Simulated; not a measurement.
# F2Fe4, r2SCAN +U: a self-consistent calculation at fixed positions

Program: an electronic-structure code (development build), plane waves with its own PAW datasets. The cell is a known structure type with other elements put in, then strained and with its atoms displaced. It was generated, and needn't be a real material.

## Input

Lengths are in Å, energies in eV and positions fractional. Keys for the starting density, mixing and convergence are left out.

```yaml
crystal:
  lattice:
    - [-0.002762, 3.115563, 3.051989]
    - [3.293935, 0.002896, 3.046331]
    - [3.331969, 3.14794, -0.035138]
  atoms:
    - { symbol: F, position: [0.02102, 0.99056, 0.010484] }
    - { symbol: F, position: [0.255354, 0.326971, 0.171863] }
    - { symbol: Fe, position: [0.62466, 0.692001, 0.593643] }
    - { symbol: Fe, position: [0.119968, 0.655959, 0.608089] }
    - { symbol: Fe, position: [0.624693, 0.581363, 0.118742] }
    - { symbol: Fe, position: [0.647491, 0.150273, 0.643539] }
kpoints:
  mp_grid: { grid: [5, 5, 5], shift: [0.0, 0.5, 0.5] }
magnetization:
  spin_polarized: false
scf:
  occupations: { method: fermi_dirac, width: 0.0493 }
  lower_state_search: "off"
hamiltonian:
  pseudopotentials: { kind: paw }
  xc: r2scan
  hubbard:
    projectors: all-electron-ortho-atomic
    sites: [{ species: Fe, l: d, u_eff: 3.03 }]
basis:
  ecutwfc: 500
```

## Result

- Free energy: -19539.7425 eV per cell, -3256.6238 eV per atom (its zero depends on the PAW datasets)
- Energy extrapolated to zero smearing: -19539.7275 eV per cell
- Valence electrons: 78
- k-points at the start of the run: 63
- Spin: not polarised

Electrons near each atom are the smooth valence density's integral over a sphere (radii in Å: F 0.96, Fe 1.40). The spheres may overlap, only waves up to 11 Å⁻¹ are summed, and the values aren't ionic charges.

| Atom | Electrons |
|---|---|
| F 1 | 6.66 |
| F 2 | 6.67 |
| Fe 3 | 16.31 |
| Fe 4 | 16.31 |
| Fe 5 | 16.14 |
| Fe 6 | 16.22 |

Eigenvalues of the Hubbard occupation matrices (for one spin):

- Fe 3 3d: 0.26 0.48 0.83 0.91 0.98
- Fe 4 3d: 0.27 0.55 0.80 0.91 0.95
- Fe 5 3d: 0.17 0.46 0.87 0.92 0.98
- Fe 6 3d: 0.30 0.41 0.85 0.89 0.97

Long-wave Fourier components of the smooth valence density, as its integral over the cell times exp(-iG·r), in electrons:

| h k l | d, Å | Re | Im |
|---|---|---|---|
| 0 0 1 | 3.695 | -10.4 | 10.8 |
| 1 0 0 | 3.645 | -10.6 | 12.6 |
| 1 1 1 | 3.640 | -10.2 | -12.4 |
| 0 1 0 | 3.639 | -12.0 | 13.4 |
| 0 1 1 | 3.314 | -4.16 | -0.75 |
| 1 0 1 | 3.130 | -2.33 | -3.00 |
| 1 1 0 | 3.066 | 4.42 | 2.97 |
| 1 1 2 | 2.288 | 8.23 | -6.23 |
| 1 0 -1 | 2.265 | 8.55 | -3.65 |
| 1 -1 0 | 2.263 | 7.61 | 0.13 |
| 1 2 1 | 2.237 | 10.0 | 10.9 |
| 0 1 -1 | 2.201 | 5.52 | -12.9 |
| 2 1 1 | 2.180 | 7.26 | -1.15 |
| 0 1 2 | 1.988 | 9.75 | 19.3 |

This state isn't known to be the ground state.
